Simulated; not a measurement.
# Mg4O4H4F4, PBE: a self-consistent calculation at fixed positions

Program: an electronic-structure code (development build), plane waves with its own PAW datasets. The cell is disordered. It was generated, and needn't be a real material.

## Input

Lengths are in Å, energies in eV and positions fractional. Keys for the starting density, mixing and convergence are left out.

```yaml
crystal:
  lattice:
    - [4.733431, -1.098709, -1.082213]
    - [0.927387, 5.926849, 0.45843]
    - [1.932288, -0.476546, 5.021868]
  atoms:
    - { symbol: Mg, position: [0.65179, 0.136359, 0.54248] }
    - { symbol: Mg, position: [0.155288, 0.047422, 0.075671] }
    - { symbol: Mg, position: [0.609299, 0.750045, 0.02226] }
    - { symbol: Mg, position: [0.096817, 0.845491, 0.595552] }
    - { symbol: O, position: [0.477892, 0.367573, 0.194942] }
    - { symbol: O, position: [0.653763, 0.157601, 0.991667] }
    - { symbol: O, position: [0.923167, 0.619736, 0.283358] }
    - { symbol: O, position: [0.074143, 0.377385, 0.418187] }
    - { symbol: H, position: [0.803008, 0.482442, 0.586182] }
    - { symbol: H, position: [0.269046, 0.176149, 0.414054] }
    - { symbol: H, position: [0.201795, 0.258234, 0.644852] }
    - { symbol: H, position: [0.964323, 0.242217, 0.815124] }
    - { symbol: F, position: [0.898641, 0.385496, 0.0497] }
    - { symbol: F, position: [0.640906, 0.694525, 0.587067] }
    - { symbol: F, position: [0.26266, 0.40504, 0.865802] }
    - { symbol: F, position: [0.341814, 0.525991, 0.558867] }
kpoints:
  mp_grid: { grid: [4, 3, 4], shift: [0.0, 0.5, 0.5] }
magnetization:
  spin_polarized: false
scf:
  occupations: { method: fermi_dirac }
  lower_state_search: "off"
hamiltonian:
  pseudopotentials: { kind: paw }
  xc: pbe
basis:
  ecutwfc: 420
```

## Result

- Free energy: -13237.2194 eV per cell, -827.3262 eV per atom (its zero depends on the PAW datasets)
- Energy extrapolated to zero smearing: -13237.0934 eV per cell
- Valence electrons: 96
- k-points at the start of the run: 24
- Spin: not polarised

Electrons near each atom are the smooth valence density's integral over a sphere (radii in Å: Mg 1.40, O 0.95, H 0.66, F 0.96). The spheres may overlap, only waves up to 11 Å⁻¹ are summed, and the values aren't ionic charges.

| Atom | Electrons |
|---|---|
| Mg 1 | 8.77 |
| Mg 2 | 8.84 |
| Mg 3 | 8.69 |
| Mg 4 | 8.87 |
| O 5 | 5.35 |
| O 6 | 5.41 |
| O 7 | 5.38 |
| O 8 | 5.38 |
| H 9 | 0.46 |
| H 10 | 0.57 |
| H 11 | 0.52 |
| H 12 | 0.51 |
| F 13 | 6.63 |
| F 14 | 6.65 |
| F 15 | 6.67 |
| F 16 | 6.68 |

Long-wave Fourier components of the smooth valence density, as its integral over the cell times exp(-iG·r), in electrons:

| h k l | d, Å | Re | Im |
|---|---|---|---|
| 0 1 0 | 5.985 | -9.18 | -5.40 |
| 0 0 1 | 5.327 | -0.40 | -1.01 |
| 1 0 0 | 4.894 | -0.27 | 0.44 |
| 0 1 1 | 4.090 | -1.17 | -5.01 |
| 1 -1 0 | 3.978 | 5.63 | 3.23 |
| 1 0 1 | 3.935 | 1.91 | -2.12 |
| 0 1 -1 | 3.877 | 8.13 | -11.2 |
| 1 1 0 | 3.624 | -2.85 | 2.35 |
| 1 0 -1 | 3.345 | -4.84 | 7.03 |
| 1 -1 1 | 3.344 | -4.53 | 2.17 |
| 1 1 1 | 3.234 | -12.6 | -9.01 |
| 1 -1 -1 | 3.050 | 13.3 | -0.43 |
| 0 2 0 | 2.992 | -3.63 | 0.69 |
| 1 1 -1 | 2.804 | 0.89 | -20.2 |

This state isn't known to be the ground state.
